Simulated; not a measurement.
# EuIrAl4Si2, r2SCAN: a self-consistent calculation at fixed positions

Program: an electronic-structure code (development build), plane waves with its own PAW datasets. The cell is disordered. It was generated, and needn't be a real material.

## Input

Lengths are in Å, energies in eV and positions fractional. Keys for the starting density, mixing and convergence are left out.

```yaml
crystal:
  lattice:
    - [5.681874, -0.182042, 1.361669]
    - [0.267665, 6.024945, -1.080863]
    - [-0.224646, 0.628148, 4.287079]
  atoms:
    - { symbol: Eu, position: [0.703485, 0.976618, 0.697335] }
    - { symbol: Ir, position: [0.622873, 0.479153, 0.725676] }
    - { symbol: Al, position: [0.221388, 0.761579, 0.790005] }
    - { symbol: Al, position: [0.78223, 0.303381, 0.187525] }
    - { symbol: Al, position: [0.199517, 0.369349, 0.978963] }
    - { symbol: Al, position: [0.47559, 0.682776, 0.264318] }
    - { symbol: Si, position: [0.001264, 0.626872, 0.378623] }
    - { symbol: Si, position: [0.339234, 0.232957, 0.440221] }
kpoints:
  mp_grid: { grid: [3, 3, 4], shift: [0.5, 0.0, 0.5] }
magnetization:
  spin_polarized: false
scf:
  occupations: { method: fermi_dirac }
  lower_state_search: standard
hamiltonian:
  pseudopotentials: { kind: paw }
  xc: r2scan
basis:
  ecutwfc: 500
```

## Result

- Free energy: -24161.4739 eV per cell, -3020.1842 eV per atom (its zero depends on the PAW datasets)
- Energy extrapolated to zero smearing: -24161.3584 eV per cell
- Valence electrons: 54
- k-points at the start of the run: 18
- Spin: not polarised

Electrons near each atom are the smooth valence density's integral over a sphere (radii in Å: Eu 1.40, Ir 1.40, Al 1.40, Si 1.40). The spheres may overlap, only waves up to 11 Å⁻¹ are summed, and the values aren't ionic charges.

| Atom | Electrons |
|---|---|
| Eu 1 | 14.80 |
| Ir 2 | 16.14 |
| Al 3 | 2.14 |
| Al 4 | 2.38 |
| Al 5 | 2.44 |
| Al 6 | 2.21 |
| Si 7 | 3.44 |
| Si 8 | 3.26 |

Long-wave Fourier components of the smooth valence density, as its integral over the cell times exp(-iG·r), in electrons:

| h k l | d, Å | Re | Im |
|---|---|---|---|
| 0 1 0 | 6.122 | -5.04 | -0.20 |
| 1 0 0 | 5.753 | -13.8 | 19.2 |
| 0 0 1 | 4.270 | -7.46 | 21.1 |
| 1 -1 0 | 4.243 | 4.73 | 1.15 |
| 1 1 0 | 4.144 | 3.62 | 4.64 |
| 1 0 1 | 3.757 | -14.8 | -15.8 |
| 0 1 -1 | 3.552 | -1.28 | -0.76 |
| 0 1 1 | 3.454 | -2.37 | -0.41 |
| 1 -1 1 | 3.263 | -2.41 | 5.24 |
| 1 0 -1 | 3.174 | 17.9 | 6.62 |
| 1 1 1 | 3.144 | -0.85 | 2.04 |
| 0 2 0 | 3.061 | 16.6 | 4.70 |
| 2 0 0 | 2.877 | -7.58 | -14.0 |
| 1 1 -1 | 2.828 | 3.24 | -6.85 |

This state isn't known to be the ground state.
